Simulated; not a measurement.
# Ti2In2, a composed functional: a self-consistent calculation at fixed positions

Program: an electronic-structure code (development build), plane waves with its own PAW datasets. The cell is a known structure type with other elements put in, at an estimated volume. It was generated, and needn't be a real material.

## Input

Lengths are in Å, energies in eV and positions fractional. Keys for the starting density, mixing and convergence are left out.

```yaml
crystal:
  lattice:
    - [4.5229, 0.0, 0.0]
    - [0.0, 4.5229, 0.0]
    - [0.0, 0.0, 4.337244]
  atoms:
    - { symbol: Ti, position: [0.0, 0.5, 0.5] }
    - { symbol: Ti, position: [0.5, 0.0, 0.5] }
    - { symbol: In, position: [0.0, 0.0, 0.0] }
    - { symbol: In, position: [0.5, 0.5, 0.0] }
kpoints:
  mp_grid: { grid: [3, 3, 3], shift: [0, 0, 0] }
magnetization:
  spin_polarized: false
scf:
  occupations: { method: fermi_dirac, width: 0.1284 }
hamiltonian:
  pseudopotentials: { kind: paw }
  xc:
    exchange: pbe
    correlation: pbe
    exx: { coeff: 0.445, omega: 0.266 }
basis:
  ecutwfc: 420
```

## Result

The hybrid ran on the mesh above. Its free energy and density were then corrected to a 4×4×4 mesh, by adding the change that a PBE run showed between the two meshes.

- Free energy: -16207.2884 eV per cell, -4051.8221 eV per atom (its zero depends on the PAW datasets)
- Valence electrons: 50
- k-points at the start of the run: 6
- Spin: not polarised

Electrons near each atom are the smooth valence density's integral over a sphere (radii in Å: Ti 1.40, In 1.40). The spheres may overlap, only waves up to 11 Å⁻¹ are summed, and the values aren't ionic charges.

| Atom | Electrons |
|---|---|
| Ti 1 | 10.45 |
| Ti 2 | 10.45 |
| In 3 | 11.49 |
| In 4 | 11.49 |

Long-wave Fourier components of the smooth valence density, as its integral over the cell times exp(-iG·r), in electrons:

| h k l | d, Å | Re | Im |
|---|---|---|---|
| 0 0 1 | 4.337 | 1.21 | 0.00 |
| 1 1 0 | 3.198 | 1.15 | 0.00 |
| 1 -1 0 | 3.198 | 1.15 | 0.00 |
| 1 1 1 | 2.574 | 25.4 | 0.00 |
| 1 1 -1 | 2.574 | 25.4 | 0.00 |
| 1 -1 1 | 2.574 | 25.4 | 0.00 |
| 1 -1 -1 | 2.574 | 25.4 | 0.00 |
| 0 2 0 | 2.261 | 21.9 | 0.00 |
| 2 0 0 | 2.261 | 21.9 | 0.00 |
| 0 0 2 | 2.169 | 21.4 | 0.00 |
| 0 2 1 | 2.005 | 0.03 | 0.00 |
| 0 2 -1 | 2.005 | 0.03 | 0.00 |
| 2 0 1 | 2.005 | 0.03 | 0.00 |
| 2 0 -1 | 2.005 | 0.03 | 0.00 |

This state isn't known to be the ground state.
